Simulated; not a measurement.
# Ir3Nb2O6, r2SCAN: a self-consistent calculation at fixed positions

Program: an electronic-structure code (development build), plane waves with its own PAW datasets. The system is an isolated atom, molecule or cluster in a periodic box.

## Input

Lengths are in Å, energies in eV and positions fractional. Keys for the starting density, mixing and convergence are left out.

```yaml
crystal:
  lattice:
    - [15.642679, 0.0, 0.0]
    - [0.0, 15.642679, 0.0]
    - [0.0, 0.0, 15.642679]
  atoms:
    - { symbol: Ir, position: [0.5, 0.5, 0.5], spin: 1 }
    - { symbol: Nb, position: [0.343864114, 0.383966415, 0.51244909], spin: 1 }
    - { symbol: O, position: [0.475164307, 0.383966415, 0.478175669] }
    - { symbol: O, position: [0.375624899, 0.5, 0.500845309] }
    - { symbol: O, position: [0.61002525, 0.5, 0.474333357] }
    - { symbol: O, position: [0.508193776, 0.5, 0.610735427] }
    - { symbol: Ir, position: [0.465666995, 0.383966415, 0.34646122], spin: 1 }
    - { symbol: O, position: [0.490502689, 0.5, 0.368285551] }
    - { symbol: Nb, position: [0.343864114, 0.616033585, 0.51244909], spin: 1 }
    - { symbol: O, position: [0.475164307, 0.616033585, 0.478175669] }
    - { symbol: Ir, position: [0.465666995, 0.616033585, 0.34646122], spin: 1 }
kpoints:
  mp_grid: { grid: [1, 1, 1], shift: [0.0, 0.0, 0.0] }
magnetization:
  spin_polarized: true
scf:
  occupations: { method: fermi_dirac, width: 0.0404 }
hamiltonian:
  pseudopotentials: { kind: paw }
  xc: r2scan
total_charge: 1
basis:
  ecutwfc: 500
```

## Result

- Free energy: -48354.1585 eV per cell, -4395.8326 eV per atom (its zero depends on the PAW datasets)
- Energy extrapolated to zero smearing: -48354.1512 eV per cell
- Valence electrons: 112
- k-points at the start of the run: 1
- Spin: collinear
- Total spin moment of the cell: about 8.0 μB

Electrons near each atom are the smooth valence density's integral over a sphere (radii in Å: Ir 1.40, Nb 1.40, O 0.95). The spheres may overlap, only waves up to 11 Å⁻¹ are summed, and the values aren't ionic charges. The spin moments are the program's own, from other spheres that don't overlap.

| Atom | Electrons | Spin moment, μB |
|---|---|---|
| Ir 1 | 17.63 | 0.63 |
| Nb 2 | 11.44 | 1.05 |
| O 3 | 5.75 | -0.02 |
| O 4 | 5.97 | -0.07 |
| O 5 | 5.59 | 0.66 |
| O 6 | 5.64 | 0.59 |
| Ir 7 | 15.85 | -0.08 |
| O 8 | 5.82 | -0.13 |
| Nb 9 | 11.44 | 1.05 |
| O 10 | 5.75 | -0.02 |
| Ir 11 | 15.85 | -0.08 |

Long-wave Fourier components of the smooth valence density, as its integral over the cell times exp(-iG·r), in electrons:

| h k l | d, Å | Re | Im |
|---|---|---|---|
| 0 0 1 | 15.643 | -92.1 | -28.3 |
| 0 1 0 | 15.643 | -92.4 | 0.00 |
| 1 0 0 | 15.643 | -94.9 | -29.4 |
| 0 1 1 | 11.061 | 76.8 | 21.1 |
| 0 1 -1 | 11.061 | 76.8 | -21.1 |
| 1 0 1 | 11.061 | 71.9 | 53.2 |
| 1 0 -1 | 11.061 | 80.6 | -1.82 |
| 1 1 0 | 11.061 | 78.9 | 21.7 |
| 1 -1 0 | 11.061 | 78.9 | 21.7 |
| 1 1 1 | 9.031 | -61.1 | -39.5 |
| 1 1 -1 | 9.031 | -67.4 | 1.50 |
| 1 -1 1 | 9.031 | -61.1 | -39.5 |
| 1 -1 -1 | 9.031 | -67.4 | 1.50 |
| 0 0 2 | 7.821 | 49.8 | 30.8 |

This state isn't known to be the ground state.
